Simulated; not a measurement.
# CaTiO3, PBE: a self-consistent calculation at fixed positions

Program: an electronic-structure code (development build), plane waves with its own PAW datasets. The cell matches entry 1011211 of the Crystallography Open Database, at 1.016 times its volume per atom.

## Input

Lengths are in Å, energies in eV and positions fractional. Keys for the starting density, mixing and convergence are left out.

```yaml
crystal:
  lattice:
    - [3.815627, 0.0, 0.0]
    - [0.0, 3.815627, 0.0]
    - [0.0, 0.0, 3.815627]
  atoms:
    - { symbol: Ca, position: [0.0, 0.0, 0.0] }
    - { symbol: Ti, position: [0.5, 0.5, 0.5] }
    - { symbol: O, position: [0.5, 0.5, 0.0] }
    - { symbol: O, position: [0.0, 0.5, 0.5] }
    - { symbol: O, position: [0.5, 0.0, 0.5] }
kpoints:
  mp_grid: { grid: [5, 5, 5], shift: [0.0, 0.0, 0.0] }
magnetization:
  spin_polarized: false
scf:
  occupations: { method: fermi_dirac }
  lower_state_search: "off"
hamiltonian:
  pseudopotentials: { kind: paw }
  xc: pbe
basis:
  ecutwfc: 420
```

## Result

- Free energy: -6026.7307 eV per cell, -1205.3461 eV per atom (its zero depends on the PAW datasets)
- Energy extrapolated to zero smearing: -6026.7307 eV per cell
- Valence electrons: 40
- k-points at the start of the run: 10
- Spin: not polarised

Electrons near each atom are the smooth valence density's integral over a sphere (radii in Å: Ca 1.40, Ti 1.40, O 0.95). The spheres may overlap, only waves up to 11 Å⁻¹ are summed, and the values aren't ionic charges.

| Atom | Electrons |
|---|---|
| Ca 1 | 8.38 |
| Ti 2 | 12.53 |
| O 3 | 5.77 |
| O 4 | 5.77 |
| O 5 | 5.77 |

Long-wave Fourier components of the smooth valence density, as its integral over the cell times exp(-iG·r), in electrons:

| h k l | d, Å | Re | Im |
|---|---|---|---|
| 0 0 1 | 3.816 | -6.88 | 0.00 |
| 0 1 0 | 3.816 | -6.88 | 0.00 |
| 1 0 0 | 3.816 | -6.88 | 0.00 |
| 0 1 1 | 2.698 | 7.46 | 0.00 |
| 0 1 -1 | 2.698 | 7.46 | 0.00 |
| 1 0 1 | 2.698 | 7.46 | 0.00 |
| 1 0 -1 | 2.698 | 7.46 | 0.00 |
| 1 1 0 | 2.698 | 7.46 | 0.00 |
| 1 -1 0 | 2.698 | 7.46 | 0.00 |
| 1 1 1 | 2.203 | 9.08 | 0.00 |
| 1 1 -1 | 2.203 | 9.08 | 0.00 |
| 1 -1 1 | 2.203 | 9.08 | 0.00 |
| 1 -1 -1 | 2.203 | 9.08 | 0.00 |
| 0 0 2 | 1.908 | 16.3 | 0.00 |

This state isn't known to be the ground state.
